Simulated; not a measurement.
# Tl2S4Cr2, r2SCAN: a self-consistent calculation at fixed positions

Program: an electronic-structure code (development build), plane waves with its own PAW datasets. The cell is strained, with displaced atoms. It was generated, and needn't be a real material.

## Input

Lengths are in Å, energies in eV and positions fractional. Keys for the starting density, mixing and convergence are left out.

```yaml
crystal:
  lattice:
    - [5.367392, 3.080785, -0.040805]
    - [-1.791555, 3.084984, -0.012113]
    - [-1.81997, 0.983033, 7.106929]
  atoms:
    - { symbol: Tl, position: [0.036374, 0.794455, 0.48902] }
    - { symbol: Tl, position: [0.596201, 0.293869, 0.48085] }
    - { symbol: S, position: [0.171153, 0.375778, 0.193958] }
    - { symbol: S, position: [0.680536, 0.970597, 0.171771] }
    - { symbol: Cr, position: [0.979137, 0.950575, 0.996593] }
    - { symbol: Cr, position: [0.487834, 0.428776, 0.967157] }
    - { symbol: S, position: [0.28356, 0.035742, 0.8513] }
    - { symbol: S, position: [0.788482, 0.584562, 0.832858] }
kpoints:
  mp_grid: { grid: [3, 5, 3], shift: [0.0, 0.5, 0.5] }
magnetization:
  spin_polarized: false
scf:
  occupations: { method: fermi_dirac, width: 0.0146 }
  lower_state_search: "off"
hamiltonian:
  pseudopotentials: { kind: paw }
  xc: r2scan
basis:
  ecutwfc: 500
```

## Result

- Free energy: -33307.4765 eV per cell, -4163.4346 eV per atom (its zero depends on the PAW datasets)
- Energy extrapolated to zero smearing: -33307.4727 eV per cell
- Valence electrons: 78
- k-points at the start of the run: 23
- Spin: not polarised

Electrons near each atom are the smooth valence density's integral over a sphere (radii in Å: Tl 1.40, S 1.32, Cr 1.40). The spheres may overlap, only waves up to 11 Å⁻¹ are summed, and the values aren't ionic charges.

| Atom | Electrons |
|---|---|
| Tl 1 | 11.24 |
| Tl 2 | 11.23 |
| S 3 | 5.33 |
| S 4 | 5.49 |
| Cr 5 | 13.59 |
| Cr 6 | 13.79 |
| S 7 | 5.57 |
| S 8 | 5.54 |

Long-wave Fourier components of the smooth valence density, as the integral over the cell of the density times exp(-iG·r), in electrons:

| h k l | d, Å | Re | Im |
|---|---|---|---|
| 0 0 1 | 7.106 | 12.7 | -0.02 |
| 1 0 0 | 6.112 | 1.99 | 4.47 |
| 1 0 -1 | 5.041 | -1.86 | -0.61 |
| 1 0 1 | 4.312 | -1.16 | -4.32 |
| 0 0 2 | 3.553 | 28.4 | 8.69 |
| 0 1 0 | 3.466 | 1.80 | -2.11 |
| 0 1 1 | 3.454 | -0.10 | -3.45 |
| 1 0 -2 | 3.305 | 1.13 | 6.88 |
| 1 -1 -1 | 3.066 | 11.5 | 4.90 |
| 1 1 0 | 3.058 | 18.3 | 18.1 |
| 2 0 0 | 3.056 | 19.2 | -7.81 |
| 2 0 -1 | 2.982 | 12.6 | 12.5 |
| 1 -1 0 | 2.974 | 16.8 | -18.6 |
| 1 1 1 | 2.952 | 10.5 | -0.63 |

This state isn't known to be the ground state. Spin polarisation was switched off, and a magnetic state may lie much lower.
